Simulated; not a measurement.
# NaFeO2, r2SCAN0: a self-consistent calculation at fixed positions

Program: an electronic-structure code (development build), plane waves with its own PAW datasets. The cell is strained, with displaced atoms. It was generated, and needn't be a real material.

## Input

Lengths are in Å, energies in eV and positions fractional. Keys for the starting density, mixing and convergence are left out.

```yaml
crystal:
  lattice:
    - [0.874847, -2.971532, 0.037142]
    - [-0.026608, 1.628108, -2.494503]
    - [4.826955, 2.887979, -0.030256]
  atoms:
    - { symbol: Na, position: [0.0588, 0.066897, 0.995654] }
    - { symbol: Fe, position: [0.369843, 0.391045, 0.527434], spin: 4.0 }
    - { symbol: O, position: [0.239597, 0.81435, 0.68639] }
    - { symbol: O, position: [0.734619, 0.259672, 0.333218] }
kpoints:
  mp_grid: { grid: [7, 7, 4], shift: [0, 0, 0] }
magnetization:
  spin_polarized: true
scf:
  occupations: { method: fermi_dirac }
hamiltonian:
  pseudopotentials: { kind: paw }
  xc: r2scan0
basis:
  ecutwfc: 500
```

## Result

- Free energy: -7109.0238 eV per cell, -1777.2559 eV per atom (its zero depends on the PAW datasets)
- Energy extrapolated to zero smearing: -7109.0238 eV per cell
- Valence electrons: 37
- k-points at the start of the run: 99
- Spin: collinear
- Total spin moment of the cell: about 5.0 μB

Electrons near each atom are the smooth valence density's integral over a sphere (radii in Å: Na 1.40, Fe 1.40, O 0.95). The spheres may overlap, only waves up to 11 Å⁻¹ are summed, and the values aren't ionic charges. The spin moments are the program's own, from other spheres that don't overlap.

| Atom | Electrons | Spin moment, μB |
|---|---|---|
| Na 1 | 8.46 | 0.01 |
| Fe 2 | 17.04 | 3.51 |
| O 3 | 6.04 | 0.30 |
| O 4 | 5.80 | 0.32 |

Long-wave Fourier components of the smooth valence density, as the integral over the cell of the density times exp(-iG·r), in electrons:

| h k l | d, Å | Re | Im |
|---|---|---|---|
| 0 0 1 | 5.362 | -10.8 | 2.84 |
| 0 0 2 | 2.681 | 11.0 | -2.57 |
| 1 -1 -1 | 2.619 | -1.21 | -2.02 |
| 1 0 0 | 2.593 | -1.27 | -9.76 |
| 1 -1 0 | 2.537 | 8.56 | -0.83 |
| 0 1 0 | 2.474 | -0.74 | -9.06 |
| 1 0 -1 | 2.458 | 4.10 | 4.92 |
| 0 1 1 | 2.413 | 7.01 | 4.63 |
| 1 0 1 | 2.228 | 19.2 | 3.72 |
| 1 -1 -2 | 2.204 | 18.4 | 6.31 |
| 0 1 -1 | 2.110 | 16.0 | 3.28 |
| 1 -1 1 | 2.065 | 0.46 | 1.66 |
| 0 1 2 | 2.002 | 0.97 | -6.23 |
| 1 0 -2 | 1.992 | 6.37 | -8.86 |

This state isn't known to be the ground state. A hybrid can settle in a wrong state on a partly filled d or f shell, so these values are doubtful.
